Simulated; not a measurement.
# LiCaLa, PBE: a self-consistent calculation at fixed positions

Program: an electronic-structure code (development build), plane waves with its own PAW datasets. The cell is a known structure type with other elements put in, at an estimated volume. It was generated, and needn't be a real material.

## Input

Lengths are in Å, energies in eV and positions fractional. Keys for the starting density, mixing and convergence are left out.

```yaml
crystal:
  lattice:
    - [0.0, 5.548429, 0.0]
    - [5.548429, 0.0, 0.0]
    - [2.774215, 2.774215, -5.84009]
  atoms:
    - { symbol: Li, position: [0.0, 0.0, 0.0] }
    - { symbol: Ca, position: [0.25, 0.75, 0.5] }
    - { symbol: La, position: [0.5, 0.5, 0.0] }
kpoints:
  mp_grid: { grid: [4, 4, 3], shift: [0.0, 0.0, 0.0] }
magnetization:
  spin_polarized: false
scf:
  occupations: { method: fermi_dirac }
  lower_state_search: "off"
hamiltonian:
  pseudopotentials: { kind: paw }
  xc: pbe
basis:
  ecutwfc: 420
```

## Result

- Free energy: -8269.3026 eV per cell, -2756.4342 eV per atom (its zero depends on the PAW datasets)
- Energy extrapolated to zero smearing: -8269.1781 eV per cell
- Valence electrons: 24
- k-points at the start of the run: 17
- Spin: not polarised

Electrons near each atom are the smooth valence density's integral over a sphere (radii in Å: Li 1.40, Ca 1.40, La 1.40). The spheres may overlap, only waves up to 11 Å⁻¹ are summed, and the values aren't ionic charges.

| Atom | Electrons |
|---|---|
| Li 1 | 2.32 |
| Ca 2 | 8.25 |
| La 3 | 8.08 |

Long-wave Fourier components of the smooth valence density, as its integral over the cell times exp(-iG·r), in electrons:

| h k l | d, Å | Re | Im |
|---|---|---|---|
| 0 0 1 | 5.840 | 2.34 | 0.00 |
| 0 1 0 | 5.012 | -4.76 | 7.54 |
| 0 1 1 | 5.012 | -4.76 | -7.54 |
| 1 0 0 | 5.012 | -4.76 | -7.54 |
| 1 0 1 | 5.012 | -4.76 | 7.54 |
| 1 1 1 | 3.923 | 0.93 | 0.00 |
| 1 -1 0 | 3.923 | 0.93 | 0.00 |
| 1 1 0 | 3.257 | 12.2 | 0.00 |
| 1 1 2 | 3.257 | 12.2 | 0.00 |
| 1 -1 1 | 3.257 | 12.2 | 0.00 |
| 1 -1 -1 | 3.257 | 12.2 | 0.00 |
| 0 1 2 | 3.187 | -2.58 | 5.61 |
| 1 0 2 | 3.187 | -2.58 | -5.61 |
| 0 1 -1 | 3.187 | -2.58 | -5.61 |

This state isn't known to be the ground state.
